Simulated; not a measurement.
# LuP2Ni2, PBE: a self-consistent calculation at fixed positions

Program: an electronic-structure code (development build), plane waves with its own PAW datasets. The cell is a known structure type with other elements put in, then strained and with its atoms displaced. It was generated, and needn't be a real material.

## Input

Lengths are in Å, energies in eV and positions fractional. Keys for the starting density, mixing and convergence are left out.

```yaml
crystal:
  lattice:
    - [0.076046, 3.683852, -0.084987]
    - [3.846944, 0.076046, 0.108917]
    - [1.829017, 1.983319, -4.774033]
  atoms:
    - { symbol: Lu, position: [0.99297, 0.998406, 0.001134] }
    - { symbol: P, position: [0.375004, 0.375438, 0.250385] }
    - { symbol: P, position: [0.625435, 0.627446, 0.74589] }
    - { symbol: Ni, position: [0.748451, 0.235534, 0.50372] }
    - { symbol: Ni, position: [0.246422, 0.726877, 0.506532] }
kpoints:
  mp_grid: { grid: [5, 5, 4], shift: [0.0, 0.5, 0.5] }
magnetization:
  spin_polarized: false
scf:
  occupations: { method: fermi_dirac }
  lower_state_search: "off"
hamiltonian:
  pseudopotentials: { kind: paw }
  xc: pbe
basis:
  ecutwfc: 420
```

## Result

- Free energy: -27927.7664 eV per cell, -5585.5533 eV per atom (its zero depends on the PAW datasets)
- Energy extrapolated to zero smearing: -27927.7397 eV per cell
- Valence electrons: 71
- k-points at the start of the run: 50
- Spin: not polarised

Electrons near each atom are the smooth valence density's integral over a sphere (radii in Å: Lu 1.40, P 1.39, Ni 1.38). The spheres may overlap, only waves up to 11 Å⁻¹ are summed, and the values aren't ionic charges.

| Atom | Electrons |
|---|---|
| Lu 1 | 23.00 |
| P 2 | 5.18 |
| P 3 | 5.25 |
| Ni 4 | 18.39 |
| Ni 5 | 18.44 |

Long-wave Fourier components of the smooth valence density, as its integral over the cell times exp(-iG·r), in electrons:

| h k l | d, Å | Re | Im |
|---|---|---|---|
| 0 0 1 | 4.776 | -11.0 | 0.88 |
| 0 1 0 | 3.636 | 14.7 | 0.12 |
| 0 1 1 | 3.494 | 15.9 | 0.09 |
| 1 0 1 | 3.488 | 15.4 | 0.66 |
| 1 0 0 | 3.381 | 15.4 | 0.82 |
| 1 1 1 | 2.714 | -6.90 | -1.90 |
| 1 -1 0 | 2.602 | -7.14 | 3.15 |
| 0 1 -1 | 2.523 | 17.9 | 0.36 |
| 1 0 2 | 2.465 | 16.3 | 0.50 |
| 0 0 2 | 2.388 | 36.6 | -1.81 |
| 0 1 2 | 2.385 | 15.7 | -0.05 |
| 1 1 0 | 2.366 | 38.1 | 3.99 |
| 1 -1 1 | 2.357 | 38.0 | -2.80 |
| 1 0 -1 | 2.354 | 15.3 | 0.70 |

This state isn't known to be the ground state.
